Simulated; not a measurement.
# NaIO3, r2SCAN: a self-consistent calculation at fixed positions

Program: an electronic-structure code (development build), plane waves with its own PAW datasets. The cell is strained, with displaced atoms. It was generated, and needn't be a real material.

## Input

Lengths are in Å, energies in eV and positions fractional. Keys for the starting density, mixing and convergence are left out.

```yaml
crystal:
  lattice:
    - [2.866594, 3.114286, 0.060134]
    - [2.827766, -3.079237, 0.017315]
    - [-0.054552, -0.027224, -4.107817]
  atoms:
    - { symbol: Na, position: [0.007269, 0.001026, 0.030181] }
    - { symbol: I, position: [0.505791, 0.499858, 0.519987] }
    - { symbol: O, position: [0.979405, 0.99438, 0.473996] }
    - { symbol: O, position: [0.504459, 0.988398, 0.990658] }
    - { symbol: O, position: [0.990716, 0.513047, 0.011789] }
kpoints:
  mp_grid: { grid: [4, 4, 5], shift: [0.5, 0.0, 0.0] }
magnetization:
  spin_polarized: false
scf:
  occupations: { method: fermi_dirac }
  lower_state_search: "off"
hamiltonian:
  pseudopotentials: { kind: paw }
  xc: r2scan
basis:
  ecutwfc: 500
```

## Result

- Free energy: -10709.7911 eV per cell, -2141.9582 eV per atom (its zero depends on the PAW datasets)
- Energy extrapolated to zero smearing: -10709.6687 eV per cell
- Valence electrons: 44
- k-points at the start of the run: 40
- Spin: not polarised

Electrons near each atom are the smooth valence density's integral over a sphere (radii in Å: Na 1.40, I 1.40, O 0.95). The spheres may overlap, only waves up to 11 Å⁻¹ are summed, and the values aren't ionic charges.

| Atom | Electrons |
|---|---|
| Na 1 | 9.47 |
| I 2 | 14.48 |
| O 3 | 5.35 |
| O 4 | 5.32 |
| O 5 | 5.32 |

Long-wave Fourier components of the smooth valence density, as its integral over the cell times exp(-iG·r), in electrons:

| h k l | d, Å | Re | Im |
|---|---|---|---|
| 1 0 0 | 4.216 | 0.33 | 1.23 |
| 0 1 0 | 4.166 | 0.40 | 0.92 |
| 0 0 1 | 4.106 | 0.42 | -0.77 |
| 1 -1 0 | 3.096 | 12.5 | -0.39 |
| 1 0 -1 | 2.985 | 12.1 | 2.94 |
| 0 1 -1 | 2.940 | 11.9 | 3.08 |
| 0 1 1 | 2.909 | 11.9 | -2.10 |
| 1 0 1 | 2.900 | 11.9 | -4.53 |
| 1 1 0 | 2.846 | 11.8 | -0.07 |
| 1 -1 -1 | 2.488 | -13.4 | 0.24 |
| 1 -1 1 | 2.457 | -13.2 | -1.09 |
| 1 1 -1 | 2.369 | -12.7 | -0.03 |
| 1 1 1 | 2.311 | -12.2 | -1.33 |
| 2 0 0 | 2.108 | 21.7 | 0.00 |

This state isn't known to be the ground state.
